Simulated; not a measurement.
# OCaAl, r2SCAN: a self-consistent calculation at fixed positions

Program: an electronic-structure code (development build), plane waves with its own PAW datasets. The system is an isolated atom, molecule or cluster in a periodic box.

## Input

Lengths are in Å, energies in eV and positions fractional. Keys for the starting density, mixing and convergence are left out.

```yaml
crystal:
  lattice:
    - [8.323753, 0.0, 0.0]
    - [0.0, 9.221233, 0.0]
    - [0.0, 0.0, 10.380164]
  atoms:
    - { symbol: O, position: [0.455962317, 0.411584611, 0.502596451] }
    - { symbol: Ca, position: [0.530596608, 0.588415389, 0.634368214] }
    - { symbol: Al, position: [0.544037683, 0.480041742, 0.365631786] }
kpoints:
  mp_grid: { grid: [1, 1, 1], shift: [0.0, 0.0, 0.0] }
magnetization:
  spin_polarized: false
scf:
  occupations: { method: fermi_dirac }
  lower_state_search: "off"
hamiltonian:
  pseudopotentials: { kind: paw }
  xc: r2scan
total_charge: 1
basis:
  ecutwfc: 500
```

## Result

- Free energy: -2925.9069 eV per cell, -975.3023 eV per atom (its zero depends on the PAW datasets)
- Energy extrapolated to zero smearing: -2925.9069 eV per cell
- Valence electrons: 18
- k-points at the start of the run: 1
- Spin: not polarised

Electrons near each atom are the smooth valence density's integral over a sphere (radii in Å: O 0.95, Ca 1.40, Al 1.40). The spheres may overlap, only waves up to 11 Å⁻¹ are summed, and the values aren't ionic charges.

| Atom | Electrons |
|---|---|
| O 1 | 5.65 |
| Ca 2 | 8.30 |
| Al 3 | 2.42 |

Long-wave Fourier components of the smooth valence density, as its integral over the cell times exp(-iG·r), in electrons:

| h k l | d, Å | Re | Im |
|---|---|---|---|
| 0 0 1 | 10.380 | -13.6 | 4.50 |
| 0 1 0 | 9.221 | -14.7 | 0.82 |
| 1 0 0 | 8.324 | -16.1 | 0.53 |
| 0 1 1 | 6.894 | 8.12 | -3.06 |
| 0 1 -1 | 6.894 | 14.1 | 4.18 |
| 1 0 1 | 6.494 | 11.7 | -4.21 |
| 1 0 -1 | 6.494 | 12.9 | 4.76 |
| 1 1 0 | 6.179 | 11.5 | -1.25 |
| 1 -1 0 | 6.179 | 14.9 | 0.40 |
| 1 1 1 | 5.309 | -5.40 | 2.34 |
| 1 1 -1 | 5.309 | -12.0 | -3.74 |
| 1 -1 1 | 5.309 | -13.7 | 4.43 |
| 1 -1 -1 | 5.309 | -9.03 | -3.96 |
| 0 0 2 | 5.190 | 5.02 | -6.09 |

This state isn't known to be the ground state.
